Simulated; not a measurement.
# Cu2Sc2O4, r2SCAN +U: a self-consistent calculation at fixed positions

Program: an electronic-structure code (development build), plane waves with its own PAW datasets. The cell is strained, with displaced atoms. It was generated, and needn't be a real material.

## Input

Lengths are in Å, energies in eV and positions fractional. Keys for the starting density, mixing and convergence are left out.

```yaml
crystal:
  lattice:
    - [3.314367, 0.093008, -0.019606]
    - [1.737682, 2.761857, -0.045133]
    - [-0.069542, -0.144702, 11.367765]
  atoms:
    - { symbol: Cu, position: [0.673456, 0.6657, 0.252222] }
    - { symbol: Cu, position: [0.316872, 0.332898, 0.746638] }
    - { symbol: Sc, position: [0.973091, 0.026723, 0.006357] }
    - { symbol: Sc, position: [0.013875, 0.015407, 0.499481] }
    - { symbol: O, position: [0.668823, 0.651205, 0.086669] }
    - { symbol: O, position: [0.345865, 0.319457, 0.586299] }
    - { symbol: O, position: [0.632021, 0.701298, 0.41484] }
    - { symbol: O, position: [0.320749, 0.329195, 0.907885] }
kpoints:
  mp_grid: { grid: [6, 7, 2], shift: [0.0, 0.0, 0.0] }
magnetization:
  spin_polarized: true
scf:
  occupations: { method: methfessel_paxton, width: 0.1036 }
hamiltonian:
  pseudopotentials: { kind: paw }
  xc: r2scan
  hubbard:
    projectors: all-electron-ortho-atomic
    sites: [{ species: Cu, l: d, u_eff: 1.92 }]
    double_counting: amf
basis:
  ecutwfc: 500
```

## Result

- Free energy: -19827.8496 eV per cell, -2478.4812 eV per atom (its zero depends on the PAW datasets)
- Energy extrapolated to zero smearing: -19827.8496 eV per cell
- Valence electrons: 84
- k-points at the start of the run: 44
- Spin: collinear, with every site's spin moment under 0.01 μB

Electrons near each atom are the smooth valence density's integral over a sphere (radii in Å: Cu 1.40, Sc 1.40, O 0.95). The spheres may overlap, only waves up to 11 Å⁻¹ are summed, and the values aren't ionic charges.

| Atom | Electrons |
|---|---|
| Cu 1 | 18.87 |
| Cu 2 | 19.01 |
| Sc 3 | 10.08 |
| Sc 4 | 10.11 |
| O 5 | 5.83 |
| O 6 | 5.81 |
| O 7 | 5.82 |
| O 8 | 5.77 |

Long-wave Fourier components of the smooth valence density, as its integral over the cell times exp(-iG·r), in electrons:

| h k l | d, Å | Re | Im |
|---|---|---|---|
| 0 0 1 | 11.364 | -0.80 | -0.20 |
| 0 0 2 | 5.682 | -6.65 | -0.74 |
| 0 0 3 | 3.788 | 0.91 | -0.98 |
| 1 1 0 | 2.900 | -12.9 | -2.13 |
| 0 0 4 | 2.841 | 30.2 | -0.77 |
| 1 1 -1 | 2.826 | 31.7 | 2.17 |
| 1 1 1 | 2.795 | -30.6 | -0.92 |
| 1 0 0 | 2.756 | -9.88 | -0.39 |
| 0 1 0 | 2.711 | -10.1 | -1.64 |
| 1 0 1 | 2.680 | 33.4 | 2.63 |
| 1 0 -1 | 2.676 | -30.7 | 1.01 |
| 0 1 -1 | 2.652 | -32.3 | -0.43 |
| 0 1 1 | 2.623 | 30.1 | -0.85 |
| 1 1 -2 | 2.608 | 21.7 | -0.02 |

This state isn't known to be the ground state.
